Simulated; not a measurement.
# Sb3MnHf2Br4PtK2, r2SCAN +U: a self-consistent calculation at fixed positions

Program: an electronic-structure code (development build), plane waves with its own PAW datasets. The cell is a stack of two films. It was generated, and needn't be a real material.

## Input

Lengths are in Å, energies in eV and positions fractional. Keys for the starting density, mixing and convergence are left out.

```yaml
crystal:
  lattice:
    - [8.079259, -0.081439, 0.018256]
    - [-0.041885, 4.171727, -0.070836]
    - [0.026975, -0.203514, 11.880175]
  atoms:
    - { symbol: Sb, position: [0.606827, 0.699964, 0.08664] }
    - { symbol: Mn, position: [0.618306, 0.19641, 0.245218] }
    - { symbol: Hf, position: [0.334766, 0.212789, 0.092547] }
    - { symbol: Hf, position: [0.888777, 0.694875, 0.251472] }
    - { symbol: Sb, position: [0.989309, 0.173201, 0.083835] }
    - { symbol: Sb, position: [0.203716, 0.681025, 0.257968] }
    - { symbol: Br, position: [0.476395, 0.385626, 0.438158] }
    - { symbol: Br, position: [0.491286, 0.382241, 0.774288] }
    - { symbol: Br, position: [0.021779, 0.404906, 0.761851] }
    - { symbol: Br, position: [0.022822, 0.397094, 0.442963] }
    - { symbol: Pt, position: [0.224714, 0.372928, 0.911303] }
    - { symbol: K, position: [0.22716, 0.939729, 0.616869] }
    - { symbol: K, position: [0.756637, 0.867868, 0.904619] }
kpoints:
  mp_grid: { grid: [3, 4, 2], shift: [0.0, 0.5, 0.0] }
magnetization:
  spin_polarized: false
scf:
  occupations: { method: fermi_dirac }
  lower_state_search: "off"
hamiltonian:
  pseudopotentials: { kind: paw }
  xc: r2scan
  hubbard:
    projectors: all-electron-ortho-atomic
    sites: [{ species: Mn, l: d, u_eff: 2.1 }]
basis:
  ecutwfc: 500
```

## Result

- Free energy: -81661.7777 eV per cell, -6281.6752 eV per atom (its zero depends on the PAW datasets)
- Energy extrapolated to zero smearing: -81661.6753 eV per cell
- Valence electrons: 176
- k-points at the start of the run: 12
- Spin: not polarised

Electrons near each atom are the smooth valence density's integral over a sphere (radii in Å: Sb 1.40, Mn 1.40, Hf 1.40, Br 1.40, Pt 1.40, K 1.40). The spheres may overlap, only waves up to 11 Å⁻¹ are summed, and the values aren't ionic charges.

| Atom | Electrons |
|---|---|
| Sb 1 | 13.30 |
| Mn 2 | 14.12 |
| Hf 3 | 24.01 |
| Hf 4 | 23.91 |
| Sb 5 | 13.19 |
| Sb 6 | 13.22 |
| Br 7 | 6.04 |
| Br 8 | 6.06 |
| Br 9 | 6.23 |
| Br 10 | 6.09 |
| Pt 11 | 16.99 |
| K 12 | 7.82 |
| K 13 | 7.98 |

Eigenvalues of the Hubbard occupation matrices (for one spin):

- Mn 2 3d: 0.10 0.15 0.84 0.88 0.93

Long-wave Fourier components of the smooth valence density, as its integral over the cell times exp(-iG·r), in electrons:

| h k l | d, Å | Re | Im |
|---|---|---|---|
| 0 0 1 | 11.875 | 49.9 | -54.5 |
| 1 0 0 | 8.078 | 6.70 | -18.8 |
| 1 0 1 | 6.692 | 8.06 | -12.4 |
| 1 0 -1 | 6.667 | -22.0 | -4.52 |
| 0 0 2 | 5.938 | -20.0 | -19.1 |
| 1 0 2 | 4.793 | -19.4 | -9.93 |
| 1 0 -2 | 4.775 | -5.04 | -29.0 |
| 0 1 0 | 4.169 | -14.5 | -15.4 |
| 2 0 0 | 4.039 | -9.26 | 4.38 |
| 0 1 -1 | 3.976 | -8.94 | -19.7 |
| 0 0 3 | 3.958 | -9.06 | 9.94 |
| 0 1 1 | 3.893 | 13.5 | -17.0 |
| 2 0 1 | 3.829 | -3.61 | -0.66 |
| 2 0 -1 | 3.819 | -24.7 | 10.3 |

This state isn't known to be the ground state.
